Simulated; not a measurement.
# VO4Eu2, a composed functional: a self-consistent calculation at fixed positions

Program: an electronic-structure code (development build), plane waves with its own PAW datasets. The cell is a slab in vacuum. It was generated, and needn't be a real material.

## Input

Lengths are in Å, energies in eV and positions fractional. Keys for the starting density, mixing and convergence are left out.

```yaml
crystal:
  lattice:
    - [8.464119, 0.0, 0.0]
    - [0.804441, 3.780634, 0.0]
    - [0.0, 0.0, 18.83863376]
  atoms:
    - { symbol: V, position: [0.253799, 0.871561, 0.53022048], spin: 2.0 }
    - { symbol: O, position: [0.246135, 0.43751, 0.53155624] }
    - { symbol: O, position: [0.087659, 0.96001, 0.46276658] }
    - { symbol: O, position: [0.769549, 0.14064, 0.45120045] }
    - { symbol: O, position: [0.388659, 0.857646, 0.46513214] }
    - { symbol: Eu, position: [0.550705, 0.247521, 0.54879955], spin: 7.0 }
    - { symbol: Eu, position: [0.940929, 0.564667, 0.52071234], spin: 7.0 }
kpoints:
  mp_grid: { grid: [2, 5, 1], shift: [0.0, 0.5, 0.0] }
magnetization:
  spin_polarized: true
scf:
  occupations: { method: fermi_dirac, width: 0.045 }
hamiltonian:
  pseudopotentials: { kind: paw }
  xc: { exchange: r2scan, correlation: pbe }
efield:
  axis: 3
  dipole_correction: true
basis:
  ecutwfc: 500
```

## Result

- Free energy: -22748.7083 eV per cell, -3249.8155 eV per atom (its zero depends on the PAW datasets)
- Energy extrapolated to zero smearing: -22748.6992 eV per cell
- Valence electrons: 71
- k-points at the start of the run: 6
- Spin: collinear
- Total spin moment of the cell: about 15.0 μB

Electrons near each atom are the smooth valence density's integral over a sphere (radii in Å: V 1.40, O 0.95, Eu 1.40). The spheres may overlap, only waves up to 11 Å⁻¹ are summed, and the values aren't ionic charges. The spin moments are the program's own, from other spheres that don't overlap.

| Atom | Electrons | Spin moment, μB |
|---|---|---|
| V 1 | 13.97 | 0.47 |
| O 2 | 5.81 | -0.05 |
| O 3 | 5.59 | -0.08 |
| O 4 | 5.40 | -0.61 |
| O 5 | 5.65 | -0.09 |
| Eu 6 | 14.75 | 6.74 |
| Eu 7 | 14.71 | 6.54 |

Long-wave Fourier components of the smooth valence density, as its integral over the cell times exp(-iG·r), in electrons:

| h k l | d, Å | Re | Im |
|---|---|---|---|
| 0 0 1 | 18.839 | -68.1 | 6.08 |
| 0 0 2 | 9.419 | 60.1 | -11.1 |
| 1 0 0 | 8.279 | 0.79 | -8.34 |
| 1 0 1 | 7.579 | 0.19 | 5.40 |
| 1 0 -1 | 7.579 | -2.76 | 11.3 |
| 0 0 3 | 6.279 | -48.6 | 14.4 |
| 1 0 2 | 6.218 | -0.24 | -3.08 |
| 1 0 -2 | 6.218 | 5.49 | -13.6 |
| 1 0 3 | 5.003 | -0.41 | 1.68 |
| 1 0 -3 | 5.003 | -8.47 | 14.7 |
| 0 0 4 | 4.710 | 35.4 | -16.1 |
| 2 0 0 | 4.139 | 1.54 | 3.00 |
| 1 0 4 | 4.094 | 1.41 | -1.21 |
| 1 0 -4 | 4.094 | 11.1 | -14.2 |

This state isn't known to be the ground state.
